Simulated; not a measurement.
# Ti4Zr6Ga6, PBE: a self-consistent calculation at fixed positions

Program: an electronic-structure code (development build), plane waves with its own PAW datasets. The cell is strained, with displaced atoms. It was generated, and needn't be a real material.

## Input

Lengths are in Å, energies in eV and positions fractional. Keys for the starting density, mixing and convergence are left out.

```yaml
crystal:
  lattice:
    - [8.109441, -0.084921, 0.01249]
    - [-4.128264, 6.990189, 0.058539]
    - [0.008687, 0.052027, 5.549237]
  atoms:
    - { symbol: Ti, position: [0.328872, 0.644344, 0.017361] }
    - { symbol: Ti, position: [0.663815, 0.328817, 0.506755] }
    - { symbol: Ti, position: [0.67414, 0.332194, 0.998134] }
    - { symbol: Ti, position: [0.34999, 0.678905, 0.471876] }
    - { symbol: Zr, position: [0.204599, 0.964346, 0.248533] }
    - { symbol: Zr, position: [0.253349, 0.270081, 0.751505] }
    - { symbol: Zr, position: [0.008682, 0.236876, 0.233359] }
    - { symbol: Zr, position: [0.766821, 0.011011, 0.743283] }
    - { symbol: Zr, position: [0.772563, 0.742152, 0.213662] }
    - { symbol: Zr, position: [0.986124, 0.771367, 0.771291] }
    - { symbol: Ga, position: [0.614839, 0.007421, 0.213128] }
    - { symbol: Ga, position: [0.58664, 0.58748, 0.775626] }
    - { symbol: Ga, position: [0.981912, 0.62915, 0.250925] }
    - { symbol: Ga, position: [0.428309, 0.991804, 0.782267] }
    - { symbol: Ga, position: [0.400487, 0.421757, 0.244885] }
    - { symbol: Ga, position: [0.020547, 0.380666, 0.760907] }
kpoints:
  mp_grid: { grid: [3, 3, 3], shift: [0.0, 0.5, 0.0] }
magnetization:
  spin_polarized: false
scf:
  occupations: { method: cold, width: 0.1775 }
  lower_state_search: "off"
hamiltonian:
  pseudopotentials: { kind: paw }
  xc: pbe
basis:
  ecutwfc: 420
```

## Result

- Free energy: -57803.5729 eV per cell, -3612.7233 eV per atom (its zero depends on the PAW datasets)
- Energy extrapolated to zero smearing: -57803.5896 eV per cell
- Valence electrons: 198
- k-points at the start of the run: 14
- Spin: not polarised

Electrons near each atom are the smooth valence density's integral over a sphere (radii in Å: Ti 1.40, Zr 1.40, Ga 1.40). The spheres may overlap, only waves up to 11 Å⁻¹ are summed, and the values aren't ionic charges.

| Atom | Electrons |
|---|---|
| Ti 1 | 10.94 |
| Ti 2 | 10.69 |
| Ti 3 | 10.81 |
| Ti 4 | 10.77 |
| Zr 5 | 10.06 |
| Zr 6 | 10.05 |
| Zr 7 | 9.96 |
| Zr 8 | 10.01 |
| Zr 9 | 10.17 |
| Zr 10 | 9.95 |
| Ga 11 | 12.23 |
| Ga 12 | 12.35 |
| Ga 13 | 12.63 |
| Ga 14 | 12.19 |
| Ga 15 | 12.34 |
| Ga 16 | 12.36 |

Long-wave Fourier components of the smooth valence density, as its integral over the cell times exp(-iG·r), in electrons:

| h k l | d, Å | Re | Im |
|---|---|---|---|
| 1 -1 0 | 7.068 | -7.08 | 4.54 |
| 0 1 0 | 6.946 | -14.9 | 2.17 |
| 1 0 0 | 6.939 | -12.1 | 2.94 |
| 0 0 1 | 5.548 | 12.3 | -2.27 |
| 1 -1 -1 | 4.378 | 5.24 | 1.24 |
| 0 1 1 | 4.375 | 8.94 | 2.50 |
| 1 0 1 | 4.360 | -2.59 | -1.45 |
| 1 -1 1 | 4.350 | -4.62 | 0.73 |
| 1 0 -1 | 4.308 | 0.19 | 6.00 |
| 0 1 -1 | 4.296 | -8.31 | 0.33 |
| 1 -2 0 | 4.058 | -24.7 | -3.05 |
| 2 -1 0 | 4.054 | 8.75 | -9.02 |
| 1 1 0 | 3.985 | 1.58 | 5.73 |
| 2 -2 0 | 3.534 | -7.23 | -0.87 |

This state isn't known to be the ground state.
